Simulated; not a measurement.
# BYb, r2SCAN: a self-consistent calculation at fixed positions

Program: an electronic-structure code (development build), plane waves with its own PAW datasets. The cell is a known structure type with other elements put in, then strained and with its atoms displaced. It was generated, and needn't be a real material.

## Input

Lengths are in Å, energies in eV and positions fractional. Keys for the starting density, mixing and convergence are left out.

```yaml
crystal:
  lattice:
    - [3.316953, 0.008987, 0.012995]
    - [0.008987, 3.262044, -0.014965]
    - [0.012995, -0.014965, 3.250995]
  atoms:
    - { symbol: B, position: [0.973266, 0.939366, 0.001663] }
    - { symbol: Yb, position: [0.504819, 0.406966, 0.493418] }
kpoints:
  mp_grid: { grid: [5, 6, 6], shift: [0.0, 0.5, 0.0] }
magnetization:
  spin_polarized: false
scf:
  occupations: { method: cold, width: 0.065 }
  lower_state_search: "off"
hamiltonian:
  pseudopotentials: { kind: paw }
  xc: r2scan
basis:
  ecutwfc: 500
```

## Result

- Free energy: -13961.7313 eV per cell, -6980.8657 eV per atom (its zero depends on the PAW datasets)
- Energy extrapolated to zero smearing: -13961.7312 eV per cell
- Valence electrons: 27
- k-points at the start of the run: 90
- Spin: not polarised

Electrons near each atom are the smooth valence density's integral over a sphere (radii in Å: B 1.15, Yb 1.40). The spheres may overlap, only waves up to 11 Å⁻¹ are summed, and the values aren't ionic charges.

| Atom | Electrons |
|---|---|
| B 1 | 2.37 |
| Yb 2 | 22.09 |

Long-wave Fourier components of the smooth valence density, as its integral over the cell times exp(-iG·r), in electrons:

| h k l | d, Å | Re | Im |
|---|---|---|---|
| 1 0 0 | 3.317 | -15.8 | 0.81 |
| 0 1 0 | 3.262 | -12.9 | -8.94 |
| 0 0 1 | 3.251 | -15.6 | -0.73 |
| 1 1 0 | 2.332 | 12.3 | 7.60 |
| 1 0 1 | 2.331 | 14.5 | 0.28 |
| 1 -1 0 | 2.319 | 11.9 | -8.01 |
| 0 1 -1 | 2.313 | 12.3 | 7.32 |
| 1 0 -1 | 2.312 | 14.3 | -0.83 |
| 0 1 1 | 2.292 | 11.6 | 8.17 |
| 1 -1 1 | 1.899 | -9.26 | 6.10 |
| 1 1 -1 | 1.896 | -9.63 | -5.41 |
| 1 1 1 | 1.894 | -9.12 | -6.20 |
| 1 -1 -1 | 1.877 | -8.62 | 6.78 |
| 2 0 0 | 1.658 | 9.45 | -0.51 |

This state isn't known to be the ground state.
